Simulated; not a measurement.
# LaO2H, PBEsol: a self-consistent calculation at fixed positions

Program: an electronic-structure code (development build), plane waves with its own PAW datasets. The cell is a known structure type with other elements put in, then strained and with its atoms displaced. It was generated, and needn't be a real material.

## Input

Lengths are in Å, energies in eV and positions fractional. Keys for the starting density, mixing and convergence are left out.

```yaml
crystal:
  lattice:
    - [3.443462, 0.024505, 0.008522]
    - [-1.700509, 2.879711, 0.025895]
    - [-1.701365, 1.006046, 5.257418]
  atoms:
    - { symbol: La, position: [0.023005, 0.02134, 0.007346] }
    - { symbol: O, position: [0.426885, 0.59322, 0.222804] }
    - { symbol: O, position: [0.582998, 0.384178, 0.78267] }
    - { symbol: H, position: [0.48573, 0.481904, 0.498734] }
kpoints:
  mp_grid: { grid: [6, 6, 4], shift: [0.0, 0.0, 0.0] }
magnetization:
  spin_polarized: false
scf:
  occupations: { method: gaussian, width: 0.1538 }
  lower_state_search: "off"
hamiltonian:
  pseudopotentials: { kind: paw }
  xc: pbesol
basis:
  ecutwfc: 420
```

## Result

- Free energy: -7301.4090 eV per cell, -1825.3523 eV per atom (its zero depends on the PAW datasets)
- Energy extrapolated to zero smearing: -7301.4090 eV per cell
- Valence electrons: 24
- k-points at the start of the run: 76
- Spin: not polarised

Electrons near each atom are the smooth valence density's integral over a sphere (radii in Å: La 1.40, O 0.95, H 0.66). The spheres may overlap, only waves up to 11 Å⁻¹ are summed, and the values aren't ionic charges.

| Atom | Electrons |
|---|---|
| La 1 | 8.69 |
| O 2 | 5.75 |
| O 3 | 5.72 |
| H 4 | 0.48 |

Long-wave Fourier components of the smooth valence density, as the integral over the cell of the density times exp(-iG·r), in electrons:

| h k l | d, Å | Re | Im |
|---|---|---|---|
| 0 0 1 | 5.251 | 8.95 | -0.38 |
| 1 0 0 | 2.933 | -4.44 | -0.36 |
| 1 -1 -1 | 2.893 | -3.82 | 0.77 |
| 0 1 0 | 2.833 | -3.64 | -1.04 |
| 1 0 -1 | 2.771 | 6.55 | -0.36 |
| 1 -1 0 | 2.748 | 7.44 | -0.41 |
| 0 1 1 | 2.732 | 7.68 | -0.37 |
| 0 0 2 | 2.625 | -4.03 | -0.04 |
| 1 0 1 | 2.392 | -1.82 | -0.23 |
| 1 -1 -2 | 2.363 | -2.47 | 0.55 |
| 0 1 -1 | 2.308 | -2.71 | -0.65 |
| 0 1 2 | 2.152 | 8.07 | -0.24 |
| 1 0 -2 | 2.148 | 8.30 | -0.08 |
| 1 -1 1 | 2.143 | 8.08 | -0.90 |

This state isn't known to be the ground state.
